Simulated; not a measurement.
# Pt2Sn2, PBE with spin-orbit coupling: a self-consistent calculation at fixed positions

Program: an electronic-structure code (development build), plane waves with its own PAW datasets. The cell matches entry 1539840 of the Crystallography Open Database, at 1.004 times its volume per atom.

## Input

Lengths are in Å, energies in eV and positions fractional. Keys for the starting density, mixing and convergence are left out.

```yaml
crystal:
  lattice:
    - [4.1133972, 0.0, 0.0]
    - [-2.0566986, 3.56230411, 0.0]
    - [0.0, 0.0, 5.45716036]
  atoms:
    - { symbol: Pt, position: [0.0, 0.0, 0.0] }
    - { symbol: Pt, position: [0.0, 0.0, 0.5] }
    - { symbol: Sn, position: [0.3333, 0.6667, 0.25] }
    - { symbol: Sn, position: [0.6666, 0.3333, 0.75] }
kpoints:
  mp_grid: { grid: [5, 5, 4], shift: [0.0, 0.0, 0.5] }
magnetization:
  noncollinear: true
  spin_orbit: true
scf:
  occupations: { method: fermi_dirac }
hamiltonian:
  pseudopotentials: { kind: paw_fr }
  xc: pbe
basis:
  ecutwfc: 420
```

## Result

- Free energy: -37170.1286 eV per cell, -9292.5321 eV per atom (its zero depends on the PAW datasets)
- Energy extrapolated to zero smearing: -37170.1080 eV per cell
- Valence electrons: 64
- k-points at the start of the run: 18
- Spin: spinor wavefunctions, with every site's spin moment under 0.01 μB

Electrons near each atom are the smooth valence density's integral over a sphere (radii in Å: Pt 1.40, Sn 1.40). The spheres may overlap, only waves up to 11 Å⁻¹ are summed, and the values aren't ionic charges.

| Atom | Electrons |
|---|---|
| Pt 1 | 17.16 |
| Pt 2 | 17.16 |
| Sn 3 | 12.36 |
| Sn 4 | 12.36 |

Long-wave Fourier components of the smooth valence density, as its integral over the cell times exp(-iG·r), in electrons:

| h k l | d, Å | Re | Im |
|---|---|---|---|
| 1 0 0 | 3.562 | 15.6 | 0.00 |
| 1 -1 0 | 3.562 | 15.6 | 0.00 |
| 0 1 0 | 3.562 | 15.6 | 0.00 |
| 1 0 1 | 2.983 | -14.0 | 0.00 |
| 1 0 -1 | 2.983 | 14.0 | 0.00 |
| 1 -1 1 | 2.983 | 14.0 | 0.00 |
| 1 -1 -1 | 2.983 | -14.0 | 0.00 |
| 0 1 1 | 2.983 | 14.0 | 0.00 |
| 0 1 -1 | 2.983 | -14.0 | 0.00 |
| 0 0 2 | 2.729 | 4.85 | 0.00 |
| 1 0 2 | 2.166 | 20.3 | 0.00 |
| 1 0 -2 | 2.166 | 20.3 | 0.00 |
| 1 -1 2 | 2.166 | 20.3 | 0.00 |
| 1 -1 -2 | 2.166 | 20.3 | 0.00 |

This state isn't known to be the ground state.
